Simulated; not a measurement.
# Ag2Er2, PBE: a self-consistent calculation at fixed positions

Program: an electronic-structure code (development build), plane waves with its own PAW datasets. The cell is strained, with displaced atoms. It was generated, and needn't be a real material.

## Input

Lengths are in Å, energies in eV and positions fractional. Keys for the starting density, mixing and convergence are left out.

```yaml
crystal:
  lattice:
    - [3.543682, 0.053604, -3.595113]
    - [0.034621, 3.604788, -0.018983]
    - [3.536882, 0.015637, 3.588314]
  atoms:
    - { symbol: Ag, position: [0.067809, 0.947539, 0.97109] }
    - { symbol: Ag, position: [0.489398, 0.952307, 0.502861] }
    - { symbol: Er, position: [0.960873, 0.492134, 0.469281] }
    - { symbol: Er, position: [0.498881, 0.517702, 0.060057] }
kpoints:
  mp_grid: { grid: [4, 5, 4], shift: [0.0, 0.5, 0.0] }
magnetization:
  spin_polarized: false
scf:
  occupations: { method: fermi_dirac }
  lower_state_search: "off"
hamiltonian:
  pseudopotentials: { kind: paw }
  xc: pbe
basis:
  ecutwfc: 420
```

## Result

- Free energy: -39353.9939 eV per cell, -9838.4985 eV per atom (its zero depends on the PAW datasets)
- Energy extrapolated to zero smearing: -39353.4449 eV per cell
- Valence electrons: 82
- k-points at the start of the run: 42
- Spin: not polarised

Electrons near each atom are the smooth valence density's integral over a sphere (radii in Å: Ag 1.40, Er 1.40). The spheres may overlap, only waves up to 11 Å⁻¹ are summed, and the values aren't ionic charges.

| Atom | Electrons |
|---|---|
| Ag 1 | 18.16 |
| Ag 2 | 18.18 |
| Er 3 | 20.04 |
| Er 4 | 20.12 |

Long-wave Fourier components of the smooth valence density, as its integral over the cell times exp(-iG·r), in electrons:

| h k l | d, Å | Re | Im |
|---|---|---|---|
| 1 0 0 | 5.047 | -1.98 | -3.44 |
| 0 0 1 | 5.038 | -1.22 | -7.18 |
| 0 1 0 | 3.604 | -5.20 | 9.83 |
| 1 0 -1 | 3.592 | -5.31 | -13.8 |
| 1 0 1 | 3.540 | -1.70 | -3.74 |
| 1 1 0 | 2.963 | 1.32 | -11.4 |
| 0 1 1 | 2.940 | 0.17 | 12.8 |
| 0 1 -1 | 2.922 | 0.84 | -7.81 |
| 1 -1 0 | 2.904 | -2.84 | -6.67 |
| 1 1 -1 | 2.558 | 46.3 | 5.94 |
| 1 1 1 | 2.550 | 44.2 | 4.77 |
| 1 -1 -1 | 2.531 | 41.3 | -4.96 |
| 2 0 0 | 2.523 | 42.1 | -0.51 |
| 0 0 2 | 2.519 | 42.3 | -0.48 |

This state isn't known to be the ground state.
